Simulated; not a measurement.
# Co4Rh4As4, PBE: a self-consistent calculation at fixed positions

Program: an electronic-structure code (development build), plane waves with its own PAW datasets. The cell is strained, with displaced atoms. It was generated, and needn't be a real material.

## Input

Lengths are in Å, energies in eV and positions fractional. Keys for the starting density, mixing and convergence are left out.

```yaml
crystal:
  lattice:
    - [6.010571, 0.076078, -0.133861]
    - [0.048156, 3.818458, -0.033324]
    - [-0.158991, -0.062529, 6.93194]
  atoms:
    - { symbol: Co, position: [0.860446, 0.221964, 0.077055] }
    - { symbol: Co, position: [0.630943, 0.748363, 0.545747] }
    - { symbol: Co, position: [0.37629, 0.228472, 0.45632] }
    - { symbol: Co, position: [0.104151, 0.71793, 0.940567] }
    - { symbol: Rh, position: [0.926267, 0.296409, 0.709059] }
    - { symbol: Rh, position: [0.555312, 0.807798, 0.190721] }
    - { symbol: Rh, position: [0.457067, 0.256439, 0.799689] }
    - { symbol: Rh, position: [0.020294, 0.706215, 0.300952] }
    - { symbol: As, position: [0.256891, 0.180574, 0.092539] }
    - { symbol: As, position: [0.256292, 0.796586, 0.621258] }
    - { symbol: As, position: [0.772084, 0.251469, 0.367263] }
    - { symbol: As, position: [0.76683, 0.674961, 0.888069] }
kpoints:
  mp_grid: { grid: [3, 5, 3], shift: [0.0, 0.5, 0.0] }
magnetization:
  spin_polarized: false
scf:
  occupations: { method: fermi_dirac }
  lower_state_search: "off"
hamiltonian:
  pseudopotentials: { kind: paw }
  xc: pbe
basis:
  ecutwfc: 420
```

## Result

- Free energy: -65540.3685 eV per cell, -5461.6974 eV per atom (its zero depends on the PAW datasets)
- Energy extrapolated to zero smearing: -65540.1816 eV per cell
- Valence electrons: 196
- k-points at the start of the run: 23
- Spin: not polarised

Electrons near each atom are the smooth valence density's integral over a sphere (radii in Å: Co 1.39, Rh 1.40, As 1.40). The spheres may overlap, only waves up to 11 Å⁻¹ are summed, and the values aren't ionic charges.

| Atom | Electrons |
|---|---|
| Co 1 | 17.53 |
| Co 2 | 17.11 |
| Co 3 | 17.13 |
| Co 4 | 17.53 |
| Rh 5 | 16.63 |
| Rh 6 | 16.52 |
| Rh 7 | 16.45 |
| Rh 8 | 16.43 |
| As 9 | 14.59 |
| As 10 | 14.58 |
| As 11 | 14.89 |
| As 12 | 15.24 |

Long-wave Fourier components of the smooth valence density, as its integral over the cell times exp(-iG·r), in electrons:

| h k l | d, Å | Re | Im |
|---|---|---|---|
| 0 0 1 | 6.926 | 2.68 | -0.17 |
| 1 0 0 | 6.005 | 2.53 | 8.75 |
| 1 0 -1 | 4.641 | 16.9 | 2.83 |
| 1 0 1 | 4.439 | 28.3 | -1.58 |
| 0 1 0 | 3.817 | 1.13 | -1.37 |
| 0 0 2 | 3.463 | 7.59 | -1.40 |
| 0 1 -1 | 3.367 | 1.10 | 9.75 |
| 0 1 1 | 3.319 | -2.99 | -11.5 |
| 1 1 0 | 3.258 | -11.8 | -5.99 |
| 1 -1 0 | 3.186 | -12.2 | -13.7 |
| 1 0 -2 | 3.060 | 4.54 | -13.2 |
| 2 0 0 | 3.002 | -4.78 | 11.4 |
| 1 1 -1 | 2.993 | 0.01 | 0.28 |
| 1 0 2 | 2.943 | -12.7 | -1.37 |

This state isn't known to be the ground state.
